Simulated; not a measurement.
# Sn4Zn4Ba2, PBEsol: a self-consistent calculation at fixed positions

Program: an electronic-structure code (development build), plane waves with its own PAW datasets. The cell is strained, with displaced atoms. It was generated, and needn't be a real material.

## Input

Lengths are in Å, energies in eV and positions fractional. Keys for the starting density, mixing and convergence are left out.

```yaml
crystal:
  lattice:
    - [4.745772, -0.050738, 0.034387]
    - [-0.050738, 4.822249, 0.048391]
    - [0.083072, 0.116903, 11.270347]
  atoms:
    - { symbol: Sn, position: [0.011496, 0.459309, 0.852782] }
    - { symbol: Sn, position: [0.462083, 0.068676, 0.124323] }
    - { symbol: Zn, position: [0.063017, 0.542362, 0.623056] }
    - { symbol: Zn, position: [0.465657, 0.957632, 0.362433] }
    - { symbol: Ba, position: [0.962584, 0.484921, 0.224805] }
    - { symbol: Ba, position: [0.511808, 0.959075, 0.749048] }
    - { symbol: Sn, position: [0.980755, 0.007251, 0.513519] }
    - { symbol: Sn, position: [0.396674, 0.504962, 0.504183] }
    - { symbol: Zn, position: [0.993641, 0.964893, 0.01829] }
    - { symbol: Zn, position: [0.448228, 0.479598, 0.969566] }
kpoints:
  mp_grid: { grid: [4, 4, 2], shift: [0.5, 0.0, 0.5] }
magnetization:
  spin_polarized: false
scf:
  occupations: { method: fermi_dirac }
  lower_state_search: "off"
hamiltonian:
  pseudopotentials: { kind: paw }
  xc: pbesol
basis:
  ecutwfc: 420
```

## Result

- Free energy: -48649.4183 eV per cell, -4864.9418 eV per atom (its zero depends on the PAW datasets)
- Energy extrapolated to zero smearing: -48649.3811 eV per cell
- Valence electrons: 124
- k-points at the start of the run: 16
- Spin: not polarised

Electrons near each atom are the smooth valence density's integral over a sphere (radii in Å: Sn 1.40, Zn 1.40, Ba 1.40). The spheres may overlap, only waves up to 11 Å⁻¹ are summed, and the values aren't ionic charges.

| Atom | Electrons |
|---|---|
| Sn 1 | 12.39 |
| Sn 2 | 12.40 |
| Zn 3 | 11.86 |
| Zn 4 | 11.16 |
| Ba 5 | 7.38 |
| Ba 6 | 7.39 |
| Sn 7 | 12.29 |
| Sn 8 | 12.60 |
| Zn 9 | 11.17 |
| Zn 10 | 11.27 |

Long-wave Fourier components of the smooth valence density, as its integral over the cell times exp(-iG·r), in electrons:

| h k l | d, Å | Re | Im |
|---|---|---|---|
| 0 0 1 | 11.268 | -0.63 | 3.03 |
| 0 0 2 | 5.634 | 25.2 | -3.90 |
| 0 1 0 | 4.821 | -0.99 | -0.25 |
| 1 0 0 | 4.745 | 2.24 | -15.8 |
| 0 1 1 | 4.465 | -1.98 | -27.7 |
| 0 1 -1 | 4.399 | 2.70 | 12.9 |
| 1 0 1 | 4.396 | -0.20 | 20.6 |
| 1 0 -1 | 4.350 | -3.20 | -11.6 |
| 0 0 3 | 3.756 | -5.75 | 3.06 |
| 0 1 2 | 3.701 | 0.09 | -4.68 |
| 1 0 2 | 3.656 | 0.12 | -15.0 |
| 0 1 -2 | 3.626 | 1.88 | 5.15 |
| 1 0 -2 | 3.603 | 3.66 | -0.79 |
| 1 -1 0 | 3.418 | -7.98 | 7.10 |

This state isn't known to be the ground state.
